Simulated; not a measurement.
# Cs2H6B6, r2SCAN: a self-consistent calculation at fixed positions

Program: an electronic-structure code (development build), plane waves with its own PAW datasets. The cell is strained, with displaced atoms. It was generated, and needn't be a real material.

## Input

Lengths are in Å, energies in eV and positions fractional. Keys for the starting density, mixing and convergence are left out.

```yaml
crystal:
  lattice:
    - [0.067408, 4.741436, 4.770629]
    - [4.879182, 0.007236, 4.8308]
    - [4.83183, 4.754256, 0.054588]
  atoms:
    - { symbol: Cs, position: [0.24232, 0.255801, 0.244307] }
    - { symbol: Cs, position: [0.750426, 0.760793, 0.74392] }
    - { symbol: H, position: [0.752175, 0.244711, 0.257906] }
    - { symbol: H, position: [0.242077, 0.764614, 0.249219] }
    - { symbol: H, position: [0.246433, 0.770795, 0.74398] }
    - { symbol: H, position: [0.748719, 0.260381, 0.741801] }
    - { symbol: H, position: [0.244051, 0.244909, 0.771097] }
    - { symbol: H, position: [0.76897, 0.733271, 0.257378] }
    - { symbol: B, position: [0.868111, 0.116429, 0.142458] }
    - { symbol: B, position: [0.121664, 0.866244, 0.131069] }
    - { symbol: B, position: [0.125367, 0.885293, 0.867768] }
    - { symbol: B, position: [0.865793, 0.119182, 0.876474] }
    - { symbol: B, position: [0.129795, 0.123398, 0.869466] }
    - { symbol: B, position: [0.871414, 0.85805, 0.141788] }
kpoints:
  mp_grid: { grid: [4, 3, 4], shift: [0.0, 0.5, 0.5] }
magnetization:
  spin_polarized: false
scf:
  occupations: { method: fermi_dirac, width: 0.0224 }
  lower_state_search: "off"
hamiltonian:
  pseudopotentials: { kind: paw }
  xc: r2scan
basis:
  ecutwfc: 500
```

## Result

- Free energy: -12411.3833 eV per cell, -886.5274 eV per atom (its zero depends on the PAW datasets)
- Energy extrapolated to zero smearing: -12411.3833 eV per cell
- Valence electrons: 42
- k-points at the start of the run: 24
- Spin: not polarised

Electrons near each atom are the smooth valence density's integral over a sphere (radii in Å: Cs 1.40, H 0.66, B 1.15). The spheres may overlap, only waves up to 11 Å⁻¹ are summed, and the values aren't ionic charges.

| Atom | Electrons |
|---|---|
| Cs 1 | 6.69 |
| Cs 2 | 6.69 |
| H 3 | 0.80 |
| H 4 | 0.83 |
| H 5 | 0.83 |
| H 6 | 0.78 |
| H 7 | 0.83 |
| H 8 | 0.88 |
| B 9 | 3.53 |
| B 10 | 3.77 |
| B 11 | 3.78 |
| B 12 | 3.54 |
| B 13 | 3.65 |
| B 14 | 3.68 |

Long-wave Fourier components of the smooth valence density, as its integral over the cell times exp(-iG·r), in electrons:

| h k l | d, Å | Re | Im |
|---|---|---|---|
| 1 1 1 | 5.568 | 9.86 | 0.20 |
| 0 1 0 | 5.557 | 10.7 | 0.31 |
| 0 0 1 | 5.485 | 9.72 | -0.31 |
| 1 0 0 | 5.465 | 10.6 | 0.18 |
| 0 1 1 | 4.821 | -0.44 | 0.35 |
| 1 1 0 | 4.772 | -0.66 | 0.55 |
| 1 0 1 | 4.744 | -0.48 | -1.23 |
| 1 2 1 | 3.433 | 9.42 | 0.02 |
| 1 1 2 | 3.389 | 8.83 | 0.12 |
| 1 -1 0 | 3.374 | 9.15 | -0.10 |
| 0 1 -1 | 3.367 | 8.61 | -0.76 |
| 2 1 1 | 3.362 | 8.85 | 0.26 |
| 1 0 -1 | 3.352 | 8.43 | -0.01 |
| 1 2 2 | 2.922 | 1.85 | 0.33 |

This state isn't known to be the ground state.
